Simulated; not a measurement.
# IPtC6N6, r2SCAN: a self-consistent calculation at fixed positions

Program: an electronic-structure code (development build), plane waves with its own PAW datasets. The cell is disordered. It was generated, and needn't be a real material.

## Input

Lengths are in Å, energies in eV and positions fractional. Keys for the starting density, mixing and convergence are left out.

```yaml
crystal:
  lattice:
    - [7.06895, 1.141436, 2.290545]
    - [-0.653397, 7.012888, 0.058201]
    - [-1.488149, 0.34514, 7.613578]
  atoms:
    - { symbol: I, position: [0.102049, 0.785496, 0.679821] }
    - { symbol: Pt, position: [0.372884, 0.305279, 0.505361] }
    - { symbol: C, position: [0.827181, 0.119202, 0.033064] }
    - { symbol: C, position: [0.142227, 0.347397, 0.920342] }
    - { symbol: C, position: [0.489733, 0.359453, 0.056765] }
    - { symbol: C, position: [0.801245, 0.904197, 0.37346] }
    - { symbol: C, position: [0.791451, 0.692382, 0.060878] }
    - { symbol: C, position: [0.42288, 0.770609, 0.972318] }
    - { symbol: "N", position: [0.113233, 0.637379, 0.233828] }
    - { symbol: "N", position: [0.930803, 0.299911, 0.34895] }
    - { symbol: "N", position: [0.181868, 0.032126, 0.176254] }
    - { symbol: "N", position: [0.448916, 0.776294, 0.341265] }
    - { symbol: "N", position: [0.679028, 0.544347, 0.747881] }
    - { symbol: "N", position: [0.761318, 0.141211, 0.67192] }
kpoints:
  mp_grid: { grid: [3, 3, 3], shift: [0.0, 0.5, 0.0] }
magnetization:
  spin_polarized: false
scf:
  occupations: { method: fermi_dirac }
  lower_state_search: "off"
hamiltonian:
  pseudopotentials: { kind: paw }
  xc: r2scan
basis:
  ecutwfc: 500
```

## Result

- Free energy: -23794.3919 eV per cell, -1699.5994 eV per atom (its zero depends on the PAW datasets)
- Energy extrapolated to zero smearing: -23794.0076 eV per cell
- Valence electrons: 89
- k-points at the start of the run: 14
- Spin: not polarised

Electrons near each atom are the smooth valence density's integral over a sphere (radii in Å: I 1.40, Pt 1.40, C 1.06, N 1.02). The spheres may overlap, only waves up to 11 Å⁻¹ are summed, and the values aren't ionic charges.

| Atom | Electrons |
|---|---|
| I 1 | 14.81 |
| Pt 2 | 16.33 |
| C 3 | 2.74 |
| C 4 | 2.73 |
| C 5 | 2.74 |
| C 6 | 2.71 |
| C 7 | 2.73 |
| C 8 | 2.72 |
| N 9 | 3.98 |
| N 10 | 3.97 |
| N 11 | 3.98 |
| N 12 | 4.00 |
| N 13 | 3.99 |
| N 14 | 3.99 |

Long-wave Fourier components of the smooth valence density, as its integral over the cell times exp(-iG·r), in electrons:

| h k l | d, Å | Re | Im |
|---|---|---|---|
| 0 0 1 | 7.689 | -13.8 | 3.22 |
| 1 0 0 | 7.446 | 3.73 | -13.6 |
| 0 1 0 | 7.014 | -2.44 | 0.77 |
| 1 0 1 | 5.706 | 3.68 | 13.7 |
| 0 1 1 | 5.351 | -4.67 | 6.11 |
| 1 1 0 | 5.261 | 9.36 | 15.4 |
| 1 0 -1 | 5.052 | 4.82 | 5.59 |
| 0 1 -1 | 5.028 | 6.39 | 9.29 |
| 1 -1 0 | 4.963 | 6.23 | -9.80 |
| 1 1 1 | 4.638 | -8.26 | -6.17 |
| 1 -1 1 | 4.241 | 6.90 | 5.41 |
| 1 -1 -1 | 4.102 | -16.5 | 8.09 |
| 1 1 -1 | 4.096 | 9.20 | -24.7 |
| 0 0 2 | 3.845 | 0.59 | -9.09 |

This state isn't known to be the ground state.
